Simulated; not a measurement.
# Cd2In4S8, PBE: a self-consistent calculation at fixed positions

Program: an electronic-structure code (development build), plane waves with its own PAW datasets. The cell is strained, with displaced atoms. It was generated, and needn't be a real material.

## Input

Lengths are in Å, energies in eV and positions fractional. Keys for the starting density, mixing and convergence are left out.

```yaml
crystal:
  lattice:
    - [0.010413, 5.218949, 5.312079]
    - [5.242093, 0.013026, 5.309466]
    - [5.248145, 5.222388, 0.006974]
  atoms:
    - { symbol: Cd, position: [0.017897, 0.019389, 0.967903] }
    - { symbol: Cd, position: [0.279178, 0.246341, 0.232374] }
    - { symbol: In, position: [0.589549, 0.664754, 0.607985] }
    - { symbol: In, position: [0.095678, 0.645323, 0.632761] }
    - { symbol: In, position: [0.674501, 0.583862, 0.111728] }
    - { symbol: In, position: [0.638093, 0.139751, 0.543609] }
    - { symbol: S, position: [0.429981, 0.385067, 0.354226] }
    - { symbol: S, position: [0.42642, 0.842926, 0.853035] }
    - { symbol: S, position: [0.443801, 0.339371, 0.819428] }
    - { symbol: S, position: [0.828784, 0.417193, 0.878842] }
    - { symbol: S, position: [0.870971, 0.38157, 0.372412] }
    - { symbol: S, position: [0.845153, 0.868905, 0.858004] }
    - { symbol: S, position: [0.400515, 0.833602, 0.391452] }
    - { symbol: S, position: [0.861079, 0.845686, 0.44227] }
kpoints:
  mp_grid: { grid: [3, 3, 3], shift: [0.0, 0.0, 0.0] }
magnetization:
  spin_polarized: false
scf:
  occupations: { method: fermi_dirac }
  lower_state_search: "off"
hamiltonian:
  pseudopotentials: { kind: paw }
  xc: pbe
basis:
  ecutwfc: 420
```

## Result

- Free energy: -46117.5250 eV per cell, -3294.1089 eV per atom (its zero depends on the PAW datasets)
- Energy extrapolated to zero smearing: -46117.5249 eV per cell
- Valence electrons: 140
- k-points at the start of the run: 14
- Spin: not polarised

Electrons near each atom are the smooth valence density's integral over a sphere (radii in Å: Cd 1.40, In 1.40, S 1.32). The spheres may overlap, only waves up to 11 Å⁻¹ are summed, and the values aren't ionic charges.

| Atom | Electrons |
|---|---|
| Cd 1 | 18.71 |
| Cd 2 | 18.81 |
| In 3 | 11.98 |
| In 4 | 11.68 |
| In 5 | 11.99 |
| In 6 | 12.05 |
| S 7 | 5.76 |
| S 8 | 5.55 |
| S 9 | 5.39 |
| S 10 | 5.69 |
| S 11 | 5.49 |
| S 12 | 5.49 |
| S 13 | 5.64 |
| S 14 | 5.77 |

Long-wave Fourier components of the smooth valence density, as the integral over the cell of the density times exp(-iG·r), in electrons:

| h k l | d, Å | Re | Im |
|---|---|---|---|
| 1 1 1 | 6.078 | 2.67 | -3.21 |
| 0 0 1 | 6.067 | -1.80 | 0.25 |
| 1 0 0 | 6.062 | -3.81 | 5.23 |
| 0 1 0 | 6.058 | 0.31 | -1.87 |
| 1 1 0 | 5.307 | 0.61 | -2.15 |
| 0 1 1 | 5.240 | -12.6 | -1.32 |
| 1 0 1 | 5.214 | 5.76 | 3.60 |
| 1 2 1 | 3.730 | 30.5 | 0.06 |
| 1 0 -1 | 3.727 | 29.5 | -9.75 |
| 2 1 1 | 3.723 | 30.6 | -9.75 |
| 0 1 -1 | 3.716 | 31.4 | -9.38 |
| 1 1 2 | 3.702 | 28.6 | 6.46 |
| 1 -1 0 | 3.690 | 28.3 | -8.37 |
| 2 2 1 | 3.195 | 25.0 | -28.7 |

This state isn't known to be the ground state.
